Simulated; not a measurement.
# As4KClO6, PBE: a self-consistent calculation at fixed positions

Program: an electronic-structure code (development build), plane waves with its own PAW datasets. The cell matches entry 4518918 of the Crystallography Open Database, at 0.975 times its volume per atom.

## Input

Lengths are in Å, energies in eV and positions fractional. Keys for the starting density, mixing and convergence are left out.

```yaml
crystal:
  lattice:
    - [5.182136, 0.0, 0.0]
    - [-2.591068, 4.487866, 0.0]
    - [0.0, 0.0, 8.774475]
  atoms:
    - { symbol: As, position: [0.33333, 0.66667, 0.29528] }
    - { symbol: As, position: [0.66667, 0.33333, 0.29528] }
    - { symbol: As, position: [0.33333, 0.66667, 0.70472] }
    - { symbol: As, position: [0.66667, 0.33333, 0.70472] }
    - { symbol: K, position: [0.0, 0.0, 0.0] }
    - { symbol: Cl, position: [0.0, 0.0, 0.5] }
    - { symbol: O, position: [0.5, 0.5, 0.1861] }
    - { symbol: O, position: [0.0, 0.5, 0.1861] }
    - { symbol: O, position: [0.5, 0.0, 0.1861] }
    - { symbol: O, position: [0.5, 0.5, 0.8139] }
    - { symbol: O, position: [0.5, 0.0, 0.8139] }
    - { symbol: O, position: [0.0, 0.5, 0.8139] }
kpoints:
  mp_grid: { grid: [4, 4, 2], shift: [0.0, 0.0, 0.0] }
magnetization:
  spin_polarized: false
scf:
  occupations: { method: fermi_dirac }
  lower_state_search: "off"
hamiltonian:
  pseudopotentials: { kind: paw }
  xc: pbe
basis:
  ecutwfc: 420
```

## Result

- Free energy: -25447.1315 eV per cell, -2120.5943 eV per atom (its zero depends on the PAW datasets)
- Energy extrapolated to zero smearing: -25447.1315 eV per cell
- Valence electrons: 112
- k-points at the start of the run: 8
- Spin: not polarised

Electrons near each atom are the smooth valence density's integral over a sphere (radii in Å: As 1.40, K 1.40, Cl 1.28, O 0.95). The spheres may overlap, only waves up to 11 Å⁻¹ are summed, and the values aren't ionic charges.

| Atom | Electrons |
|---|---|
| As 1 | 15.27 |
| As 2 | 15.27 |
| As 3 | 15.27 |
| As 4 | 15.27 |
| K 5 | 7.79 |
| Cl 6 | 6.16 |
| O 7 | 5.83 |
| O 8 | 5.83 |
| O 9 | 5.83 |
| O 10 | 5.83 |
| O 11 | 5.83 |
| O 12 | 5.83 |

Long-wave Fourier components of the smooth valence density, as its integral over the cell times exp(-iG·r), in electrons:

| h k l | d, Å | Re | Im |
|---|---|---|---|
| 0 0 1 | 8.774 | -0.52 | 0.00 |
| 0 1 0 | 4.488 | -22.8 | 0.00 |
| 1 0 0 | 4.488 | -22.8 | 0.00 |
| 1 -1 0 | 4.488 | -22.8 | 0.00 |
| 0 0 2 | 4.387 | -49.9 | 0.00 |
| 0 1 1 | 3.996 | 3.97 | 0.00 |
| 0 1 -1 | 3.996 | 3.97 | 0.00 |
| 1 0 1 | 3.996 | 3.97 | 0.00 |
| 1 0 -1 | 3.996 | 3.97 | 0.00 |
| 1 -1 1 | 3.996 | 3.97 | 0.00 |
| 1 -1 -1 | 3.996 | 3.97 | 0.00 |
| 0 1 2 | 3.137 | 32.3 | 0.00 |
| 0 1 -2 | 3.137 | 32.3 | 0.00 |
| 1 0 2 | 3.137 | 32.3 | 0.00 |

This state isn't known to be the ground state.
